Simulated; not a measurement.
# HgNd, a composed functional: a self-consistent calculation at fixed positions

Program: an electronic-structure code (development build), plane waves with its own PAW datasets. The cell is a known structure type with other elements put in, at an estimated volume. It was generated, and needn't be a real material.

## Input

Lengths are in Å, energies in eV and positions fractional. Keys for the starting density, mixing and convergence are left out.

```yaml
crystal:
  lattice:
    - [3.789827, 0.0, 0.0]
    - [0.0, 3.789827, 0.0]
    - [0.0, 0.0, 3.789827]
  atoms:
    - { symbol: Hg, position: [0.0, 0.0, 0.0], spin: 0.0 }
    - { symbol: Nd, position: [0.5, 0.5, 0.5], spin: 3.0 }
kpoints:
  mp_grid: { grid: [5, 5, 5], shift: [0, 0, 0] }
magnetization:
  spin_polarized: true
scf:
  occupations: { method: methfessel_paxton, width: 0.0362 }
hamiltonian:
  pseudopotentials: { kind: paw }
  xc:
    exchange: pbe
    correlation: pbe
    exx: { coeff: 0.183, omega: 0.232 }
basis:
  ecutwfc: 420
```

## Result

- Free energy: -21149.8523 eV per cell, -10574.9262 eV per atom (its zero depends on the PAW datasets)
- Energy extrapolated to zero smearing: -21149.8523 eV per cell
- Valence electrons: 34
- k-points at the start of the run: 10
- Spin: collinear
- Total spin moment of the cell: about 3.9 μB

Electrons near each atom are the smooth valence density's integral over a sphere (radii in Å: Hg 1.40, Nd 1.40). The spheres may overlap, only waves up to 11 Å⁻¹ are summed, and the values aren't ionic charges. The spin moments are the program's own, from other spheres that don't overlap.

| Atom | Electrons | Spin moment, μB |
|---|---|---|
| Hg 1 | 18.67 | 0.09 |
| Nd 2 | 11.45 | 3.40 |

Long-wave Fourier components of the smooth valence density, as its integral over the cell times exp(-iG·r), in electrons:

| h k l | d, Å | Re | Im |
|---|---|---|---|
| 0 0 1 | 3.790 | 6.44 | 0.00 |
| 0 1 0 | 3.790 | 6.44 | 0.00 |
| 1 0 0 | 3.790 | 6.44 | 0.00 |
| 0 1 1 | 2.680 | 16.8 | 0.00 |
| 0 1 -1 | 2.680 | 16.8 | 0.00 |
| 1 0 1 | 2.680 | 16.8 | 0.00 |
| 1 0 -1 | 2.680 | 16.8 | 0.00 |
| 1 1 0 | 2.680 | 16.8 | 0.00 |
| 1 -1 0 | 2.680 | 16.8 | 0.00 |
| 1 1 1 | 2.188 | 4.85 | 0.00 |
| 1 1 -1 | 2.188 | 4.85 | 0.00 |
| 1 -1 1 | 2.188 | 4.85 | 0.00 |
| 1 -1 -1 | 2.188 | 4.85 | 0.00 |
| 0 0 2 | 1.895 | 9.83 | 0.00 |

This state isn't known to be the ground state. An open f shell has many self-consistent states, and a run often ends in a higher one.
